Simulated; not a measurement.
# MnCa, PBE: a self-consistent calculation at fixed positions

Program: an electronic-structure code (development build), plane waves with its own PAW datasets. The system is an isolated atom, molecule or cluster in a periodic box.

## Input

Lengths are in Å, energies in eV and positions fractional. Keys for the starting density, mixing and convergence are left out.

```yaml
crystal:
  lattice:
    - [9.522476, 0.0, 0.0]
    - [0.0, 10.50497, 0.0]
    - [0.0, 0.0, 8.451919]
  atoms:
    - { symbol: Mn, position: [0.456078, 0.755014, 0.999742] }
    - { symbol: Ca, position: [0.459853, 0.145146, 0.965574] }
kpoints:
  mp_grid: { grid: [1, 1, 1], shift: [0.0, 0.0, 0.0] }
magnetization:
  spin_polarized: false
scf:
  occupations: { method: fermi_dirac }
  lower_state_search: "off"
hamiltonian:
  pseudopotentials: { kind: paw }
  xc: pbe
basis:
  ecutwfc: 420
```

## Result

- Free energy: -5706.4015 eV per cell, -2853.2008 eV per atom (its zero depends on the PAW datasets)
- Energy extrapolated to zero smearing: -5705.9979 eV per cell
- Valence electrons: 25
- k-points at the start of the run: 1
- Spin: not polarised

Electrons near each atom are the smooth valence density's integral over a sphere (radii in Å: Mn 1.40, Ca 1.40). The spheres may overlap, only waves up to 11 Å⁻¹ are summed, and the values aren't ionic charges.

| Atom | Electrons |
|---|---|
| Mn 1 | 13.73 |
| Ca 2 | 8.20 |

Long-wave Fourier components of the smooth valence density, as its integral over the cell times exp(-iG·r), in electrons:

| h k l | d, Å | Re | Im |
|---|---|---|---|
| 0 1 0 | 10.505 | 6.11 | 7.41 |
| 1 0 0 | 9.523 | -22.6 | -6.17 |
| 0 0 1 | 8.452 | 22.8 | 1.91 |
| 1 1 0 | 7.055 | -3.36 | -8.37 |
| 1 -1 0 | 7.055 | -7.62 | 5.52 |
| 0 1 1 | 6.585 | 6.80 | 8.45 |
| 0 1 -1 | 6.585 | 4.07 | 6.30 |
| 1 0 1 | 6.321 | -20.3 | -7.41 |
| 1 0 -1 | 6.321 | -21.2 | -3.97 |
| 1 1 1 | 5.416 | -3.83 | -9.47 |
| 1 1 -1 | 5.416 | -1.86 | -6.87 |
| 1 -1 1 | 5.416 | -5.54 | 4.94 |
| 1 -1 -1 | 5.416 | -8.53 | 6.27 |
| 0 2 0 | 5.253 | -14.9 | -6.41 |

This state isn't known to be the ground state.
